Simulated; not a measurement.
# GaF4, revPBE: a self-consistent calculation at fixed positions

Program: an electronic-structure code (development build), plane waves with its own PAW datasets. The system is an isolated atom, molecule or cluster in a periodic box.

## Input

Lengths are in Å, energies in eV and positions fractional. Keys for the starting density, mixing and convergence are left out.

```yaml
crystal:
  lattice:
    - [10.986547, 0.0, 0.0]
    - [0.0, 10.986547, 0.0]
    - [0.0, 0.0, 10.986547]
  atoms:
    - { symbol: Ga, position: [0.5, 0.5, 0.5], spin: 0.4 }
    - { symbol: F, position: [0.593715299, 0.593715299, 0.593715299], spin: 0.4 }
    - { symbol: F, position: [0.593715299, 0.406284701, 0.406284701], spin: 0.4 }
    - { symbol: F, position: [0.406284701, 0.593715299, 0.406284701], spin: 0.4 }
    - { symbol: F, position: [0.406284701, 0.406284701, 0.593715299], spin: 0.4 }
kpoints:
  mp_grid: { grid: [1, 1, 1], shift: [0.0, 0.0, 0.0] }
magnetization:
  spin_polarized: true
scf:
  occupations: { method: gaussian, width: 0.0128 }
hamiltonian:
  pseudopotentials: { kind: paw }
  xc: revpbe
basis:
  ecutwfc: 420
total_charge: 1
```

## Result

- Free energy: -7012.8827 eV per cell, -1402.5765 eV per atom (its zero depends on the PAW datasets)
- Energy extrapolated to zero smearing: -7012.8827 eV per cell
- Valence electrons: 40
- k-points at the start of the run: 1 (the crystal's symmetry wasn't imposed)
- Spin: collinear
- Total spin moment of the cell: about 2.0 μB

Electrons near each atom are the smooth valence density's integral over a sphere (radii in Å: Ga 1.40, F 0.96). The spheres may overlap, only waves up to 11 Å⁻¹ are summed, and the values aren't ionic charges. The spin moments are the program's own, from other spheres that don't overlap.

| Atom | Electrons | Spin moment, μB |
|---|---|---|
| Ga 1 | 13.54 | 0.00 |
| F 2 | 6.49 | 0.44 |
| F 3 | 6.49 | 0.44 |
| F 4 | 6.49 | 0.44 |
| F 5 | 6.49 | 0.44 |

Long-wave Fourier components of the smooth valence density, as its integral over the cell times exp(-iG·r), in electrons:

| h k l | d, Å | Re | Im |
|---|---|---|---|
| 0 0 1 | 10.986 | -34.5 | 0.00 |
| 0 1 0 | 10.986 | -34.5 | 0.00 |
| 1 0 0 | 10.986 | -34.5 | 0.00 |
| 0 1 1 | 7.769 | 30.0 | 0.00 |
| 0 1 -1 | 7.769 | 30.0 | 0.00 |
| 1 0 1 | 7.769 | 29.9 | 0.00 |
| 1 0 -1 | 7.769 | 29.9 | 0.00 |
| 1 1 0 | 7.769 | 30.0 | 0.00 |
| 1 -1 0 | 7.769 | 30.0 | 0.00 |
| 1 1 1 | 6.343 | -26.2 | -4.50 |
| 1 1 -1 | 6.343 | -26.2 | 4.50 |
| 1 -1 1 | 6.343 | -26.2 | 4.50 |
| 1 -1 -1 | 6.343 | -26.2 | -4.50 |
| 0 0 2 | 5.493 | 20.7 | 0.00 |

This state isn't known to be the ground state.
